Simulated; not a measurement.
# AgNO2, PBE: a self-consistent calculation at fixed positions

Program: an electronic-structure code (development build), plane waves with its own PAW datasets. The cell is strained, with displaced atoms. It was generated, and needn't be a real material.

## Input

Lengths are in Å, energies in eV and positions fractional. Keys for the starting density, mixing and convergence are left out.

```yaml
crystal:
  lattice:
    - [-1.749362, 3.124063, 2.576795]
    - [3.493641, 0.008794, -0.013916]
    - [1.764767, 3.154553, -2.60261]
  atoms:
    - { symbol: Ag, position: [0.980424, 0.986227, 0.002752] }
    - { symbol: "N", position: [0.409371, 0.386314, 0.604488] }
    - { symbol: O, position: [0.660157, 0.485518, 0.676391] }
    - { symbol: O, position: [0.350302, 0.50595, 0.323064] }
kpoints:
  mp_grid: { grid: [5, 6, 5], shift: [0.0, 0.5, 0.5] }
magnetization:
  spin_polarized: false
scf:
  occupations: { method: gaussian, width: 0.1891 }
  lower_state_search: "off"
hamiltonian:
  pseudopotentials: { kind: paw }
  xc: pbe
basis:
  ecutwfc: 420
```

## Result

- Free energy: -9103.9038 eV per cell, -2275.9759 eV per atom (its zero depends on the PAW datasets)
- Energy extrapolated to zero smearing: -9103.9038 eV per cell
- Valence electrons: 36
- k-points at the start of the run: 75
- Spin: not polarised

Electrons near each atom are the smooth valence density's integral over a sphere (radii in Å: Ag 1.40, N 1.02, O 0.95). The spheres may overlap, only waves up to 11 Å⁻¹ are summed, and the values aren't ionic charges.

| Atom | Electrons |
|---|---|
| Ag 1 | 17.92 |
| N 2 | 6.82 |
| O 3 | 6.29 |
| O 4 | 6.02 |

Long-wave Fourier components of the smooth valence density, as the integral over the cell of the density times exp(-iG·r), in electrons:

| h k l | d, Å | Re | Im |
|---|---|---|---|
| 0 0 1 | 4.005 | 7.55 | 2.03 |
| 1 0 0 | 3.973 | 6.08 | -0.10 |
| 1 0 1 | 3.139 | 11.6 | 1.29 |
| 0 1 1 | 3.059 | 20.4 | 1.21 |
| 1 -1 0 | 3.046 | 20.4 | -0.26 |
| 1 -1 -1 | 2.905 | 1.19 | -0.37 |
| 0 1 0 | 2.883 | 1.53 | -1.20 |
| 1 0 -1 | 2.583 | 19.6 | 3.78 |
| 0 1 2 | 2.141 | 11.1 | 1.91 |
| 1 -1 1 | 2.124 | 11.3 | 1.59 |
| 1 1 1 | 2.123 | 10.1 | 0.44 |
| 2 -1 0 | 2.123 | 9.90 | 0.27 |
| 0 0 2 | 2.003 | 5.16 | -2.11 |
| 2 0 0 | 1.986 | 6.61 | 3.82 |

This state isn't known to be the ground state.
